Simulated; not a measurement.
# SO4Ni, Hartree-Fock: a self-consistent calculation at fixed positions

Program: an electronic-structure code (development build), plane waves with its own PAW datasets. The cell is a known structure type with other elements put in, at an estimated volume. It was generated, and needn't be a real material.

## Input

Lengths are in Å, energies in eV and positions fractional. Keys for the starting density, mixing and convergence are left out.

```yaml
crystal:
  lattice:
    - [0.0, 3.563026, 3.563026]
    - [3.563026, 0.0, 3.563026]
    - [3.563026, 3.563026, 0.0]
  atoms:
    - { symbol: S, position: [0.0, 0.0, 0.0] }
    - { symbol: O, position: [0.88, 0.88, 0.88] }
    - { symbol: O, position: [0.88, 0.88, 0.36] }
    - { symbol: O, position: [0.36, 0.88, 0.88] }
    - { symbol: O, position: [0.88, 0.36, 0.88] }
    - { symbol: Ni, position: [0.75, 0.75, 0.75], spin: 2.0 }
kpoints:
  mp_grid: { grid: [5, 5, 5], shift: [0, 0, 0] }
magnetization:
  spin_polarized: true
scf:
  occupations: { method: fermi_dirac, width: 0.0415 }
hamiltonian:
  pseudopotentials: { kind: paw }
  xc: hf
basis:
  ecutwfc: 420
```

## Result

- Free energy: -8921.5420 eV per cell, -1486.9237 eV per atom (its zero depends on the PAW datasets)
- Energy extrapolated to zero smearing: -8921.5420 eV per cell
- Valence electrons: 48
- k-points at the start of the run: 10
- Spin: collinear
- Total spin moment of the cell: about 2.0 μB

Electrons near each atom are the smooth valence density's integral over a sphere (radii in Å: S 1.32, O 0.95, Ni 1.38). The spheres may overlap, only waves up to 11 Å⁻¹ are summed, and the values aren't ionic charges. The spin moments are the program's own, from other spheres that don't overlap.

| Atom | Electrons | Spin moment, μB |
|---|---|---|
| S 1 | 9.96 | 0.02 |
| O 2 | 6.28 | 0.02 |
| O 3 | 6.28 | 0.02 |
| O 4 | 6.29 | 0.02 |
| O 5 | 6.28 | 0.02 |
| Ni 6 | 21.35 | 1.65 |

Long-wave Fourier components of the smooth valence density, as the integral over the cell of the density times exp(-iG·r), in electrons:

| h k l | d, Å | Re | Im |
|---|---|---|---|
| 0 0 1 | 4.114 | 11.4 | 21.8 |
| 0 1 0 | 4.114 | 11.4 | 21.8 |
| 1 0 0 | 4.114 | 11.4 | 21.8 |
| 1 1 1 | 4.114 | 11.4 | -21.8 |
| 0 1 1 | 3.563 | -10.4 | -0.03 |
| 1 0 1 | 3.563 | -10.4 | 0.03 |
| 1 1 0 | 3.563 | -10.4 | 0.03 |
| 0 1 -1 | 2.519 | 13.7 | 0.00 |
| 1 0 -1 | 2.519 | 13.7 | -0.03 |
| 1 1 2 | 2.519 | 13.7 | 0.00 |
| 1 2 1 | 2.519 | 13.7 | 0.00 |
| 1 -1 0 | 2.519 | 13.7 | -0.03 |
| 2 1 1 | 2.519 | 13.7 | -0.03 |
| 0 1 2 | 2.149 | -3.71 | -6.15 |

This state isn't known to be the ground state.
